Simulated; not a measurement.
# Ba2Au2Sb2, a composed functional: a self-consistent calculation at fixed positions

Program: an electronic-structure code (development build), plane waves with its own PAW datasets. The cell is strained, with displaced atoms. It was generated, and needn't be a real material.

## Input

Lengths are in Å, energies in eV and positions fractional. Keys for the starting density, mixing and convergence are left out.

```yaml
crystal:
  lattice:
    - [2.283733, 4.033126, 0.046647]
    - [-2.498893, 4.157348, -0.071366]
    - [0.231433, -0.027988, 9.278444]
  atoms:
    - { symbol: Ba, position: [0.048449, 0.910737, 0.019001] }
    - { symbol: Ba, position: [0.943672, 0.120403, 0.469354] }
    - { symbol: Au, position: [0.355647, 0.290951, 0.275208] }
    - { symbol: Au, position: [0.650177, 0.722718, 0.768423] }
    - { symbol: Sb, position: [0.256321, 0.405503, 0.762542] }
    - { symbol: Sb, position: [0.652214, 0.697631, 0.243853] }
kpoints:
  mp_grid: { grid: [5, 4, 2], shift: [0.0, 0.0, 0.5] }
magnetization:
  spin_polarized: false
scf:
  occupations: { method: fermi_dirac }
  lower_state_search: "off"
hamiltonian:
  pseudopotentials: { kind: paw }
  xc: { exchange: { rpw86: 0.66, pbe: 0.34 }, correlation: pbesol }
basis:
  ecutwfc: 420
```

## Result

- Free energy: -51488.3502 eV per cell, -8581.3917 eV per atom (its zero depends on the PAW datasets)
- Energy extrapolated to zero smearing: -51488.3354 eV per cell
- Valence electrons: 88
- k-points at the start of the run: 20
- Spin: not polarised

Electrons near each atom are the smooth valence density's integral over a sphere (radii in Å: Ba 1.40, Au 1.40, Sb 1.40). The spheres may overlap, only waves up to 11 Å⁻¹ are summed, and the values aren't ionic charges.

| Atom | Electrons |
|---|---|
| Ba 1 | 7.43 |
| Ba 2 | 7.42 |
| Au 3 | 18.00 |
| Au 4 | 17.94 |
| Sb 5 | 13.30 |
| Sb 6 | 13.37 |

Long-wave Fourier components of the smooth valence density, as the integral over the cell of the density times exp(-iG·r), in electrons:

| h k l | d, Å | Re | Im |
|---|---|---|---|
| 0 0 1 | 9.270 | 1.00 | -2.58 |
| 0 0 2 | 4.635 | -41.4 | 10.1 |
| 0 1 0 | 4.220 | -10.6 | 3.82 |
| 1 1 0 | 4.091 | -21.2 | 0.86 |
| 1 0 0 | 4.033 | -14.2 | -1.42 |
| 0 1 -1 | 3.909 | 11.6 | 15.3 |
| 0 1 1 | 3.776 | -11.2 | 4.18 |
| 1 0 1 | 3.753 | -2.35 | 4.06 |
| 1 1 -1 | 3.748 | -3.21 | 2.59 |
| 1 1 1 | 3.737 | 2.83 | -1.52 |
| 1 0 -1 | 3.645 | 2.88 | -4.99 |
| 0 1 -2 | 3.194 | 17.5 | -2.40 |
| 1 0 2 | 3.104 | 28.1 | -1.98 |
| 0 0 3 | 3.090 | -1.38 | -3.63 |

This state isn't known to be the ground state.
